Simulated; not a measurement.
# Te4Au2Br2, r2SCAN: a self-consistent calculation at fixed positions

Program: an electronic-structure code (development build), plane waves with its own PAW datasets. The cell is a known structure type with other elements put in, then strained and with its atoms displaced. It was generated, and needn't be a real material.

## Input

Lengths are in Å, energies in eV and positions fractional. Keys for the starting density, mixing and convergence are left out.

```yaml
crystal:
  lattice:
    - [4.02669, -0.014279, -0.007102]
    - [2.03442, -6.001315, -0.023162]
    - [0.015499, -0.028995, -8.849465]
  atoms:
    - { symbol: Te, position: [0.644303, 0.777439, 0.956863] }
    - { symbol: Te, position: [0.403362, 0.231652, 0.431854] }
    - { symbol: Te, position: [0.390277, 0.214372, 0.035072] }
    - { symbol: Te, position: [0.566102, 0.800817, 0.544751] }
    - { symbol: Au, position: [0.098335, 0.831266, 0.759395] }
    - { symbol: Au, position: [0.885872, 0.166221, 0.246692] }
    - { symbol: Br, position: [0.845473, 0.30547, 0.756439] }
    - { symbol: Br, position: [0.164781, 0.668313, 0.252801] }
kpoints:
  mp_grid: { grid: [5, 3, 2], shift: [0.5, 0.0, 0.5] }
magnetization:
  spin_polarized: false
scf:
  occupations: { method: fermi_dirac }
  lower_state_search: "off"
hamiltonian:
  pseudopotentials: { kind: paw }
  xc: r2scan
basis:
  ecutwfc: 500
```

## Result

- Free energy: -59893.0177 eV per cell, -7486.6272 eV per atom (its zero depends on the PAW datasets)
- Energy extrapolated to zero smearing: -59892.9981 eV per cell
- Valence electrons: 116
- k-points at the start of the run: 15
- Spin: not polarised

Electrons near each atom are the smooth valence density's integral over a sphere (radii in Å: Te 1.40, Au 1.40, Br 1.40). The spheres may overlap, only waves up to 11 Å⁻¹ are summed, and the values aren't ionic charges.

| Atom | Electrons |
|---|---|
| Te 1 | 14.08 |
| Te 2 | 14.12 |
| Te 3 | 14.04 |
| Te 4 | 14.04 |
| Au 5 | 17.92 |
| Au 6 | 17.98 |
| Br 7 | 6.08 |
| Br 8 | 6.08 |

Long-wave Fourier components of the smooth valence density, as the integral over the cell of the density times exp(-iG·r), in electrons:

| h k l | d, Å | Re | Im |
|---|---|---|---|
| 0 0 1 | 8.849 | 2.57 | -1.31 |
| 0 1 0 | 5.994 | 22.9 | -0.70 |
| 0 1 1 | 4.978 | -32.4 | 1.11 |
| 0 1 -1 | 4.948 | 32.9 | -0.89 |
| 0 0 2 | 4.425 | 0.03 | 5.42 |
| 1 1 0 | 3.825 | -3.27 | 3.33 |
| 1 0 0 | 3.809 | -8.55 | 0.80 |
| 0 1 2 | 3.571 | -0.81 | 0.87 |
| 0 1 -2 | 3.549 | -4.51 | 2.04 |
| 1 1 1 | 3.518 | 1.52 | 1.87 |
| 1 1 -1 | 3.504 | -7.25 | 1.86 |
| 1 0 1 | 3.500 | 6.66 | 4.69 |
| 1 0 -1 | 3.497 | 0.92 | 0.77 |
| 0 2 0 | 2.997 | -49.5 | 1.72 |

This state isn't known to be the ground state.
